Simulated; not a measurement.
# Ir4Sm2, r2SCAN +U: a self-consistent calculation at fixed positions

Program: an electronic-structure code (development build), plane waves with its own PAW datasets. The cell is a known structure type with other elements put in, then strained and with its atoms displaced. It was generated, and needn't be a real material.

## Input

Lengths are in Å, energies in eV and positions fractional. Keys for the starting density, mixing and convergence are left out.

```yaml
crystal:
  lattice:
    - [-0.026946, 3.741409, 3.823694]
    - [3.83413, 0.049535, 3.747213]
    - [3.822648, 3.653446, 0.061018]
  atoms:
    - { symbol: Ir, position: [0.635975, 0.607392, 0.618398], spin: 1.0 }
    - { symbol: Ir, position: [0.113754, 0.607251, 0.659966], spin: 1.0 }
    - { symbol: Ir, position: [0.634054, 0.67778, 0.021263], spin: 1.0 }
    - { symbol: Ir, position: [0.631176, 0.137626, 0.579426], spin: 1.0 }
    - { symbol: Sm, position: [0.049796, 0.987786, 0.999629], spin: 5.0 }
    - { symbol: Sm, position: [0.214517, 0.237476, 0.28159], spin: 5.0 }
kpoints:
  mp_grid: { grid: [4, 4, 4], shift: [0.5, 0.5, 0.5] }
magnetization:
  spin_polarized: true
scf:
  occupations: { method: fermi_dirac, width: 0.0129 }
hamiltonian:
  pseudopotentials: { kind: paw }
  xc: r2scan
  hubbard:
    projectors: all-electron-ortho-atomic
    sites: [{ species: Sm, l: f, u_eff: 4.89 }]
basis:
  ecutwfc: 500
```

## Result

- Free energy: -64311.3586 eV per cell, -10718.5598 eV per atom (its zero depends on the PAW datasets)
- Energy extrapolated to zero smearing: -64311.3579 eV per cell
- Valence electrons: 100
- k-points at the start of the run: 32
- Spin: collinear
- Total spin moment of the cell: about 10.2 μB

Electrons near each atom are the smooth valence density's integral over a sphere (radii in Å: Ir 1.40, Sm 1.40). The spheres may overlap, only waves up to 11 Å⁻¹ are summed, and the values aren't ionic charges. The spin moments are the program's own, from other spheres that don't overlap.

| Atom | Electrons | Spin moment, μB |
|---|---|---|
| Ir 1 | 16.33 | -0.11 |
| Ir 2 | 16.40 | -0.11 |
| Ir 3 | 16.63 | -0.15 |
| Ir 4 | 16.38 | -0.13 |
| Sm 5 | 13.86 | 5.12 |
| Sm 6 | 13.80 | 5.15 |

Long-wave Fourier components of the smooth valence density, as its integral over the cell times exp(-iG·r), in electrons:

| h k l | d, Å | Re | Im |
|---|---|---|---|
| 1 0 0 | 4.410 | -2.83 | 5.91 |
| 1 1 1 | 4.369 | -5.21 | -12.2 |
| 0 1 0 | 4.289 | -5.27 | 7.47 |
| 0 0 1 | 4.271 | -5.95 | 13.0 |
| 0 1 1 | 3.842 | -5.75 | 1.39 |
| 1 1 0 | 3.753 | -4.61 | -4.91 |
| 1 0 1 | 3.671 | -2.74 | -5.22 |
| 1 0 -1 | 2.690 | 16.0 | 0.20 |
| 1 2 1 | 2.679 | 15.0 | -2.30 |
| 2 1 1 | 2.674 | 13.2 | 1.01 |
| 1 -1 0 | 2.667 | 13.8 | -0.94 |
| 1 1 2 | 2.641 | 16.9 | -8.88 |
| 0 1 -1 | 2.577 | 18.0 | 15.9 |
| 1 -1 -1 | 2.319 | 14.7 | 12.3 |

This state isn't known to be the ground state. An open f shell has many self-consistent states, and a run often ends in a higher one.
